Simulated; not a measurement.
# Pr2O2I2, r2SCAN +U with spin-orbit coupling: a self-consistent calculation at fixed positions

Program: an electronic-structure code (development build), plane waves with its own PAW datasets. The cell is a known structure type with other elements put in, at an estimated volume. It was generated, and needn't be a real material.

## Input

Lengths are in Å, energies in eV and positions fractional. Keys for the starting density, mixing and convergence are left out.

```yaml
crystal:
  lattice:
    - [4.197271, 0.0, 0.0]
    - [0.0, 4.197271, 0.0]
    - [0.0, 0.0, 9.521221]
  atoms:
    - { symbol: Pr, position: [0.0, 0.5, 0.13], spin: 2, spin_axis: [0.0, 0.0, 1.0] }
    - { symbol: Pr, position: [0.5, 0.0, 0.87], spin: 2, spin_axis: [0.0, 0.0, 1.0] }
    - { symbol: O, position: [0.0, 0.0, 0.0] }
    - { symbol: O, position: [0.5, 0.5, 0.0] }
    - { symbol: I, position: [0.0, 0.5, 0.67] }
    - { symbol: I, position: [0.5, 0.0, 0.33] }
kpoints:
  mp_grid: { grid: [4, 4, 2], shift: [0.0, 0.0, 0.5] }
magnetization:
  noncollinear: true
  spin_orbit: true
scf:
  occupations: { method: fermi_dirac }
hamiltonian:
  pseudopotentials: { kind: paw_fr }
  xc: r2scan
  hubbard:
    projectors: all-electron-ortho-atomic
    sites: [{ species: Pr, l: f, u_eff: 6.49 }]
basis:
  ecutwfc: 500
```

## Result

- Free energy: -30047.0007 eV per cell, -5007.8334 eV per atom (its zero depends on the PAW datasets)
- Energy extrapolated to zero smearing: -30047.0007 eV per cell
- Valence electrons: 72
- k-points at the start of the run: 6
- Spin: spinor wavefunctions
- Total spin moment of the cell: about (0.0, 0.0, 4.0) μB

Electrons near each atom are the smooth valence density's integral over a sphere (radii in Å: Pr 1.40, O 0.95, I 1.40). The spheres may overlap, only waves up to 11 Å⁻¹ are summed, and the values aren't ionic charges. The spin moments are the program's own, under a smooth weight round each atom that overlaps its neighbours', so an atom can show some of a neighbour's spin and they needn't add up to the total.

| Atom | Electrons | Spin moment (x, y, z), μB |
|---|---|---|
| Pr 1 | 10.24 | 0.00, 0.00, 1.85 |
| Pr 2 | 10.24 | 0.00, 0.00, 1.85 |
| O 3 | 5.70 | 0.00, 0.00, 0.01 |
| O 4 | 5.70 | 0.00, 0.00, 0.01 |
| I 5 | 15.13 | 0.00, 0.00, -0.01 |
| I 6 | 15.13 | 0.00, 0.00, -0.01 |

Eigenvalues of the Hubbard occupation matrices (spin and orbital together):

- Pr 1 4f: 0.01 0.01 0.01 0.01 0.01 0.01 0.01 0.01 0.01 0.01 0.02 0.02 0.99 0.99
- Pr 2 4f: 0.01 0.01 0.01 0.01 0.01 0.01 0.01 0.01 0.01 0.01 0.02 0.02 0.99 0.99

Long-wave Fourier components of the smooth valence density, as its integral over the cell times exp(-iG·r), in electrons:

| h k l | d, Å | Re | Im |
|---|---|---|---|
| 0 0 1 | 9.521 | 12.3 | 0.00 |
| 0 0 2 | 4.761 | -4.50 | 0.00 |
| 0 1 1 | 3.841 | 0.00 | -10.7 |
| 0 1 -1 | 3.841 | 0.00 | 10.7 |
| 1 0 1 | 3.841 | 0.00 | 10.7 |
| 1 0 -1 | 3.841 | 0.00 | -10.7 |
| 0 0 3 | 3.174 | 21.4 | 0.00 |
| 0 1 2 | 3.148 | 0.00 | 29.6 |
| 0 1 -2 | 3.148 | 0.00 | -29.6 |
| 1 0 2 | 3.148 | 0.00 | -29.6 |
| 1 0 -2 | 3.148 | 0.00 | 29.6 |
| 1 1 0 | 2.968 | -21.9 | 0.00 |
| 1 -1 0 | 2.968 | -21.9 | 0.00 |
| 1 1 1 | 2.833 | 11.0 | 0.00 |

This state isn't known to be the ground state. An open f shell has many self-consistent states, and a run often ends in a higher one.
